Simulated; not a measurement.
# Li2P2H4O4, r2SCAN: a self-consistent calculation at fixed positions

Program: an electronic-structure code (development build), plane waves with its own PAW datasets. The cell is disordered. It was generated, and needn't be a real material.

## Input

Lengths are in Å, energies in eV and positions fractional. Keys for the starting density, mixing and convergence are left out.

```yaml
crystal:
  lattice:
    - [4.893304, -1.33625, 0.968806]
    - [0.195149, 5.648605, -0.589905]
    - [-0.397955, 1.00817, 5.798752]
  atoms:
    - { symbol: Li, position: [0.834008, 0.164772, 0.491946] }
    - { symbol: Li, position: [0.202477, 0.720676, 0.156042] }
    - { symbol: P, position: [0.257308, 0.927192, 0.661258] }
    - { symbol: P, position: [0.720407, 0.754388, 0.869821] }
    - { symbol: H, position: [0.636556, 0.490652, 0.598607] }
    - { symbol: H, position: [0.650925, 0.982751, 0.159634] }
    - { symbol: H, position: [0.415593, 0.261369, 0.413175] }
    - { symbol: H, position: [0.952652, 0.60346, 0.523882] }
    - { symbol: O, position: [0.970829, 0.426465, 0.848375] }
    - { symbol: O, position: [0.037796, 0.127311, 0.068551] }
    - { symbol: O, position: [0.280067, 0.506643, 0.557683] }
    - { symbol: O, position: [0.405583, 0.320644, 0.857289] }
kpoints:
  mp_grid: { grid: [4, 4, 3], shift: [0.0, 0.0, 0.5] }
magnetization:
  spin_polarized: false
scf:
  occupations: { method: gaussian, width: 0.0449 }
  lower_state_search: "off"
hamiltonian:
  pseudopotentials: { kind: paw }
  xc: r2scan
basis:
  ecutwfc: 500
```

## Result

- Free energy: -4243.8750 eV per cell, -353.6563 eV per atom (its zero depends on the PAW datasets)
- Energy extrapolated to zero smearing: -4243.8717 eV per cell
- Valence electrons: 44
- k-points at the start of the run: 26
- Spin: not polarised

Electrons near each atom are the smooth valence density's integral over a sphere (radii in Å: Li 1.40, P 1.39, H 0.66, O 0.95). The spheres may overlap, only waves up to 11 Å⁻¹ are summed, and the values aren't ionic charges.

| Atom | Electrons |
|---|---|
| Li 1 | 2.29 |
| Li 2 | 2.25 |
| P 3 | 3.77 |
| P 4 | 3.73 |
| H 5 | 0.43 |
| H 6 | 0.47 |
| H 7 | 0.44 |
| H 8 | 0.47 |
| O 9 | 5.21 |
| O 10 | 5.23 |
| O 11 | 5.26 |
| O 12 | 5.23 |

Long-wave Fourier components of the smooth valence density, as its integral over the cell times exp(-iG·r), in electrons:

| h k l | d, Å | Re | Im |
|---|---|---|---|
| 0 0 1 | 5.860 | 4.33 | 11.7 |
| 0 1 0 | 5.490 | -5.58 | -6.16 |
| 1 0 0 | 4.985 | 5.15 | -7.76 |
| 1 -1 0 | 4.259 | 2.94 | 5.25 |
| 0 1 1 | 4.192 | 5.11 | -10.9 |
| 1 0 1 | 3.989 | 6.10 | 0.57 |
| 0 1 -1 | 3.843 | 0.92 | 3.94 |
| 1 0 -1 | 3.630 | 3.09 | 4.26 |
| 1 -1 1 | 3.468 | 6.22 | -1.22 |
| 1 -1 -1 | 3.423 | 2.22 | -2.07 |
| 1 1 0 | 3.302 | 0.51 | 1.90 |
| 1 1 1 | 3.030 | -4.71 | -10.4 |
| 0 0 2 | 2.930 | 4.77 | 0.10 |
| 0 2 0 | 2.745 | 1.59 | 0.74 |

This state isn't known to be the ground state.
